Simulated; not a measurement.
# PtO3Ca2, a composed functional: a self-consistent calculation at fixed positions

Program: an electronic-structure code (development build), plane waves with its own PAW datasets. The cell is a known structure type with other elements put in, then strained and with its atoms displaced. It was generated, and needn't be a real material.

## Input

Lengths are in Å, energies in eV and positions fractional. Keys for the starting density, mixing and convergence are left out.

```yaml
crystal:
  lattice:
    - [2.51919, 2.378596, 0.022955]
    - [2.481152, -2.338257, 0.019275]
    - [1.494458, 0.004146, -10.838793]
  atoms:
    - { symbol: Pt, position: [0.697897, 0.70597, 0.496446] }
    - { symbol: O, position: [0.186355, 0.169957, 0.499863] }
    - { symbol: O, position: [0.842315, 0.817469, 0.326648] }
    - { symbol: Ca, position: [0.310787, 0.327967, 0.273239] }
    - { symbol: Ca, position: [0.188366, 0.182667, 0.714235] }
    - { symbol: O, position: [0.704704, 0.731839, 0.6639] }
kpoints:
  mp_grid: { grid: [5, 5, 2], shift: [0.5, 0.5, 0.5] }
magnetization:
  spin_polarized: false
scf:
  occupations: { method: fermi_dirac, width: 0.0253 }
  lower_state_search: "off"
hamiltonian:
  pseudopotentials: { kind: paw }
  xc:
    exchange: { pbe: { weight: 1.0, kappa: 1.039, mu: 0.2319 } }
    correlation: pbe
basis:
  ecutwfc: 420
```

## Result

- Free energy: -17901.8357 eV per cell, -2983.6393 eV per atom (its zero depends on the PAW datasets)
- Energy extrapolated to zero smearing: -17901.8334 eV per cell
- Valence electrons: 56
- k-points at the start of the run: 25
- Spin: not polarised

Electrons near each atom are the smooth valence density's integral over a sphere (radii in Å: Pt 1.40, O 0.95, Ca 1.40). The spheres may overlap, only waves up to 11 Å⁻¹ are summed, and the values aren't ionic charges.

| Atom | Electrons |
|---|---|
| Pt 1 | 17.36 |
| O 2 | 5.49 |
| O 3 | 5.73 |
| Ca 4 | 8.47 |
| Ca 5 | 8.51 |
| O 6 | 5.77 |

Long-wave Fourier components of the smooth valence density, as its integral over the cell times exp(-iG·r), in electrons:

| h k l | d, Å | Re | Im |
|---|---|---|---|
| 0 0 1 | 10.851 | -32.5 | -0.70 |
| 0 0 2 | 5.426 | 0.13 | -0.82 |
| 0 0 3 | 3.617 | -0.32 | 0.86 |
| 1 0 0 | 3.445 | -0.70 | 4.24 |
| 0 1 0 | 3.390 | 0.08 | 5.47 |
| 1 0 1 | 3.371 | 1.05 | -7.86 |
| 0 1 1 | 3.321 | 0.32 | -6.42 |
| 1 0 -1 | 3.204 | 1.41 | -9.48 |
| 0 1 -1 | 3.157 | -0.01 | -12.0 |
| 1 0 2 | 3.032 | -2.97 | 13.0 |
| 0 1 2 | 2.997 | -1.85 | 11.3 |
| 1 0 -2 | 2.799 | -1.91 | 9.33 |
| 0 1 -2 | 2.767 | -0.48 | 10.3 |
| 0 0 4 | 2.713 | 17.9 | 1.68 |

This state isn't known to be the ground state.
